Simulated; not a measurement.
# Mn, PBE: a self-consistent calculation at fixed positions

Program: an electronic-structure code (development build), plane waves with its own PAW datasets. The cell matches entry 9008591 of the Crystallography Open Database, at 1.015 times its volume per atom.

## Input

Lengths are in Å, energies in eV and positions fractional. Keys for the starting density, mixing and convergence are left out.

```yaml
crystal:
  lattice:
    - [-1.548327, 1.548327, 1.548327]
    - [1.548327, -1.548327, 1.548327]
    - [1.548327, 1.548327, -1.548327]
  atoms:
    - { symbol: Mn, position: [0.0, 0.0, 0.0] }
kpoints:
  mp_grid: { grid: [8, 8, 8], shift: [0.0, 0.0, 0.0] }
magnetization:
  spin_polarized: false
scf:
  occupations: { method: methfessel_paxton, width: 0.0112 }
  lower_state_search: "off"
hamiltonian:
  pseudopotentials: { kind: paw }
  xc: pbe
basis:
  ecutwfc: 420
```

## Result

- Free energy: -3897.9418 eV per cell, -3897.9418 eV per atom (its zero depends on the PAW datasets)
- Energy extrapolated to zero smearing: -3897.9418 eV per cell
- Valence electrons: 15
- k-points at the start of the run: 29
- Spin: not polarised

Electrons near each atom are the smooth valence density's integral over a sphere (radii in Å: Mn 1.40). The spheres may overlap, only waves up to 11 Å⁻¹ are summed, and the values aren't ionic charges.

| Atom | Electrons |
|---|---|
| Mn 1 | 14.32 |

Long-wave Fourier components of the smooth valence density, as its integral over the cell times exp(-iG·r), in electrons:

| h k l | d, Å | Re | Im |
|---|---|---|---|
| 0 0 1 | 2.190 | 8.11 | 0.00 |
| 0 1 0 | 2.190 | 8.11 | 0.00 |
| 0 1 -1 | 2.190 | 8.11 | 0.00 |
| 1 0 0 | 2.190 | 8.11 | 0.00 |
| 1 0 -1 | 2.190 | 8.11 | 0.00 |
| 1 -1 0 | 2.190 | 8.11 | 0.00 |
| 1 1 -1 | 1.548 | 5.41 | 0.00 |
| 1 -1 1 | 1.548 | 5.41 | 0.00 |
| 1 -1 -1 | 1.548 | 5.41 | 0.00 |
| 0 1 1 | 1.264 | 3.84 | 0.00 |
| 0 1 -2 | 1.264 | 3.84 | 0.00 |
| 1 0 1 | 1.264 | 3.84 | 0.00 |
| 1 0 -2 | 1.264 | 3.84 | 0.00 |
| 1 -2 0 | 1.264 | 3.84 | 0.00 |

This state isn't known to be the ground state.
